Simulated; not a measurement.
# Ni2LiSn, PBE with spin-orbit coupling: a self-consistent calculation at fixed positions

Program: an electronic-structure code (development build), plane waves with its own PAW datasets. The cell matches entry 7222889 of the Crystallography Open Database, at 0.981 times its volume per atom.

## Input

Lengths are in Å, energies in eV and positions fractional. Keys for the starting density, mixing and convergence are left out.

```yaml
crystal:
  lattice:
    - [0.0, 2.962669, 2.962669]
    - [2.962669, 0.0, 2.962669]
    - [2.962669, 2.962669, 0.0]
  atoms:
    - { symbol: Ni, position: [0.25, 0.25, 0.25] }
    - { symbol: Ni, position: [0.75, 0.75, 0.75] }
    - { symbol: Li, position: [0.5, 0.5, 0.5] }
    - { symbol: Sn, position: [0.0, 0.0, 0.0] }
kpoints:
  mp_grid: { grid: [5, 5, 5], shift: [0.0, 0.0, 0.0] }
magnetization:
  noncollinear: true
  spin_orbit: true
scf:
  occupations: { method: fermi_dirac, width: 0.03 }
hamiltonian:
  pseudopotentials: { kind: paw_fr }
  xc: pbe
basis:
  ecutwfc: 420
```

## Result

- Free energy: -17912.1314 eV per cell, -4478.0329 eV per atom (its zero depends on the PAW datasets)
- Energy extrapolated to zero smearing: -17912.1256 eV per cell
- Valence electrons: 53
- k-points at the start of the run: 10
- Spin: spinor wavefunctions, with every site's spin moment under 0.01 μB

Electrons near each atom are the smooth valence density's integral over a sphere (radii in Å: Ni 1.38, Li 1.40, Sn 1.40). The spheres may overlap, only waves up to 11 Å⁻¹ are summed, and the values aren't ionic charges.

| Atom | Electrons |
|---|---|
| Ni 1 | 17.73 |
| Ni 2 | 17.73 |
| Li 3 | 3.38 |
| Sn 4 | 12.76 |

Long-wave Fourier components of the smooth valence density, as its integral over the cell times exp(-iG·r), in electrons:

| h k l | d, Å | Re | Im |
|---|---|---|---|
| 0 0 1 | 3.421 | 7.00 | 0.00 |
| 0 1 0 | 3.421 | 7.00 | 0.00 |
| 1 0 0 | 3.421 | 7.00 | 0.00 |
| 1 1 1 | 3.421 | 7.00 | 0.00 |
| 0 1 1 | 2.963 | -17.1 | 0.00 |
| 1 0 1 | 2.963 | -17.1 | 0.00 |
| 1 1 0 | 2.963 | -17.1 | 0.00 |
| 0 1 -1 | 2.095 | 28.8 | 0.00 |
| 1 0 -1 | 2.095 | 28.8 | 0.00 |
| 1 1 2 | 2.095 | 28.8 | 0.00 |
| 1 2 1 | 2.095 | 28.8 | 0.00 |
| 1 -1 0 | 2.095 | 28.8 | 0.00 |
| 2 1 1 | 2.095 | 28.8 | 0.00 |
| 0 1 2 | 1.787 | 3.02 | 0.00 |

This state isn't known to be the ground state.
